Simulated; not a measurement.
# YSi2Pt2, r2SCANh: a self-consistent calculation at fixed positions

Program: an electronic-structure code (development build), plane waves with its own PAW datasets. The cell matches entry 1538208 of the Crystallography Open Database, at 1.021 times its volume per atom.

## Input

Lengths are in Å, energies in eV and positions fractional. Keys for the starting density, mixing and convergence are left out.

```yaml
crystal:
  lattice:
    - [0.0, 4.188982, 0.0]
    - [4.188982, 0.0, 0.0]
    - [2.094491, 2.094491, -4.940212]
  atoms:
    - { symbol: "Y", position: [0.0, 0.0, 0.0] }
    - { symbol: Si, position: [0.375, 0.375, 0.25] }
    - { symbol: Si, position: [0.625, 0.625, 0.75] }
    - { symbol: Pt, position: [0.75, 0.25, 0.5] }
    - { symbol: Pt, position: [0.25, 0.75, 0.5] }
kpoints:
  mp_grid: { grid: [3, 3, 2], shift: [0, 0, 0] }
magnetization:
  spin_polarized: false
scf:
  occupations: { method: fermi_dirac }
hamiltonian:
  pseudopotentials: { kind: paw }
  xc: r2scanh
basis:
  ecutwfc: 500
```

## Result

The hybrid ran on the mesh above. Its free energy and density were then corrected to a 5×5×4 mesh, by adding the change that an r2SCAN run showed between the two meshes.

- Free energy: -30213.9075 eV per cell, -6042.7815 eV per atom (its zero depends on the PAW datasets)
- Valence electrons: 55
- k-points at the start of the run: 8
- Spin: not polarised

Electrons near each atom are the smooth valence density's integral over a sphere (radii in Å: Y 1.40, Si 1.40, Pt 1.40). The spheres may overlap, only waves up to 11 Å⁻¹ are summed, and the values aren't ionic charges.

| Atom | Electrons |
|---|---|
| Y 1 | 8.76 |
| Si 2 | 3.82 |
| Si 3 | 3.82 |
| Pt 4 | 17.33 |
| Pt 5 | 17.33 |

Long-wave Fourier components of the smooth valence density, as the integral over the cell of the density times exp(-iG·r), in electrons:

| h k l | d, Å | Re | Im |
|---|---|---|---|
| 0 0 1 | 4.940 | -21.6 | 0.00 |
| 0 1 0 | 3.857 | 4.04 | 0.00 |
| 0 1 1 | 3.857 | 4.04 | 0.00 |
| 1 0 0 | 3.857 | 4.04 | 0.00 |
| 1 0 1 | 3.857 | 4.04 | 0.00 |
| 1 1 1 | 2.962 | -14.5 | 0.00 |
| 1 -1 0 | 2.962 | -14.5 | 0.00 |
| 0 1 2 | 2.589 | 5.14 | 0.00 |
| 0 1 -1 | 2.589 | 5.14 | 0.00 |
| 1 0 2 | 2.589 | 5.14 | 0.00 |
| 1 0 -1 | 2.589 | 5.14 | 0.00 |
| 1 1 0 | 2.540 | 22.4 | 0.00 |
| 1 1 2 | 2.540 | 22.4 | 0.00 |
| 1 -1 1 | 2.540 | 22.4 | 0.00 |

This state isn't known to be the ground state.
